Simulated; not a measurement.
# SeO2Gd2, PBE0: a self-consistent calculation at fixed positions

Program: an electronic-structure code (development build), plane waves with its own PAW datasets. The cell is strained, with displaced atoms. It was generated, and needn't be a real material.

## Input

Lengths are in Å, energies in eV and positions fractional. Keys for the starting density, mixing and convergence are left out.

```yaml
crystal:
  lattice:
    - [3.846209, 0.030935, -0.001961]
    - [-1.896314, 3.33707, -0.005675]
    - [-0.00347, -0.0136, 6.86611]
  atoms:
    - { symbol: Se, position: [0.013332, 0.997136, 0.998077] }
    - { symbol: O, position: [0.336175, 0.670843, 0.609674] }
    - { symbol: O, position: [0.650075, 0.325712, 0.385006] }
    - { symbol: Gd, position: [0.28217, 0.689015, 0.2876], spin: 7.0 }
    - { symbol: Gd, position: [0.66559, 0.316646, 0.712748], spin: 7.0 }
kpoints:
  mp_grid: { grid: [2, 2, 1], shift: [0, 0, 0] }
magnetization:
  spin_polarized: true
scf:
  occupations: { method: fermi_dirac }
hamiltonian:
  pseudopotentials: { kind: paw }
  xc: pbe0
basis:
  ecutwfc: 420
```

## Result

The hybrid ran on the mesh above. Its free energy and density were then corrected to a 5×5×3 mesh, by adding the change that a PBE run showed between the two meshes.

- Free energy: -25282.1977 eV per cell, -5056.4395 eV per atom (its zero depends on the PAW datasets)
- Valence electrons: 64
- k-points at the start of the run: 4
- Spin: collinear
- Total spin moment of the cell: about 14.0 μB

Electrons near each atom are the smooth valence density's integral over a sphere (radii in Å: Se 1.40, O 0.95, Gd 1.40). The spheres may overlap, only waves up to 11 Å⁻¹ are summed, and the values aren't ionic charges. The spin moments are the program's own, from other spheres that don't overlap.

| Atom | Electrons | Spin moment, μB |
|---|---|---|
| Se 1 | 15.27 | -0.02 |
| O 2 | 5.76 | -0.03 |
| O 3 | 5.77 | -0.03 |
| Gd 4 | 15.80 | 6.84 |
| Gd 5 | 15.73 | 6.86 |

Long-wave Fourier components of the smooth valence density, as its integral over the cell times exp(-iG·r), in electrons:

| h k l | d, Å | Re | Im |
|---|---|---|---|
| 0 0 1 | 6.866 | -1.27 | 0.04 |
| 0 0 2 | 3.433 | -7.07 | 0.39 |
| 1 0 0 | 3.359 | -1.81 | -2.56 |
| 0 1 0 | 3.352 | -1.78 | 0.33 |
| 1 -1 0 | 3.313 | -9.11 | -4.27 |
| 1 0 -1 | 3.021 | 30.4 | 2.32 |
| 0 1 -1 | 3.017 | 2.84 | 0.30 |
| 1 0 1 | 3.014 | 2.89 | -3.06 |
| 0 1 1 | 3.008 | 29.6 | -0.11 |
| 1 -1 1 | 2.985 | 26.2 | 2.06 |
| 1 -1 -1 | 2.983 | 9.15 | -3.05 |
| 1 0 -2 | 2.404 | 13.1 | -1.21 |
| 0 1 -2 | 2.403 | 14.7 | -0.09 |
| 1 0 2 | 2.398 | 14.4 | 0.90 |

This state isn't known to be the ground state.
